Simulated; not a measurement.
# SbNiO, PBEsol: a self-consistent calculation at fixed positions

Program: an electronic-structure code (development build), plane waves with its own PAW datasets. The cell is a known structure type with other elements put in, then strained and with its atoms displaced. It was generated, and needn't be a real material.

## Input

Lengths are in Å, energies in eV and positions fractional. Keys for the starting density, mixing and convergence are left out.

```yaml
crystal:
  lattice:
    - [0.000249, 2.906827, 2.902236]
    - [2.902767, 0.000633, 2.901853]
    - [2.904025, 2.9077, -0.000624]
  atoms:
    - { symbol: Sb, position: [0.906809, 0.143516, 0.01977] }
    - { symbol: Ni, position: [0.299361, 0.144223, 0.251826] }
    - { symbol: O, position: [0.561663, 0.44808, 0.553733] }
kpoints:
  mp_grid: { grid: [5, 5, 5], shift: [0.0, 0.0, 0.0] }
magnetization:
  spin_polarized: false
scf:
  occupations: { method: methfessel_paxton, width: 0.0131 }
  lower_state_search: "off"
hamiltonian:
  pseudopotentials: { kind: paw }
  xc: pbesol
basis:
  ecutwfc: 420
```

## Result

- Free energy: -12770.2109 eV per cell, -4256.7370 eV per atom (its zero depends on the PAW datasets)
- Energy extrapolated to zero smearing: -12770.2109 eV per cell
- Valence electrons: 39
- k-points at the start of the run: 63
- Spin: not polarised

Electrons near each atom are the smooth valence density's integral over a sphere (radii in Å: Sb 1.40, Ni 1.38, O 0.95). The spheres may overlap, only waves up to 11 Å⁻¹ are summed, and the values aren't ionic charges.

| Atom | Electrons |
|---|---|
| Sb 1 | 13.28 |
| Ni 2 | 17.88 |
| O 3 | 5.39 |

Long-wave Fourier components of the smooth valence density, as its integral over the cell times exp(-iG·r), in electrons:

| h k l | d, Å | Re | Im |
|---|---|---|---|
| 0 0 1 | 3.354 | 4.95 | -14.0 |
| 1 1 1 | 3.354 | -0.45 | 11.2 |
| 1 0 0 | 3.353 | -0.78 | -6.59 |
| 0 1 0 | 3.353 | 10.4 | -20.3 |
| 1 0 1 | 2.907 | -1.77 | 5.18 |
| 0 1 1 | 2.903 | -1.84 | -15.6 |
| 1 1 0 | 2.902 | -0.16 | -7.53 |
| 1 1 2 | 2.055 | 17.5 | -1.77 |
| 0 1 -1 | 2.054 | 15.2 | 4.31 |
| 2 1 1 | 2.054 | 18.6 | -0.93 |
| 1 -1 0 | 2.054 | 8.83 | -4.82 |
| 1 0 -1 | 2.053 | 17.8 | 0.58 |
| 1 2 1 | 2.052 | 10.1 | 2.92 |
| 1 0 2 | 1.753 | 6.63 | 12.6 |

This state isn't known to be the ground state.
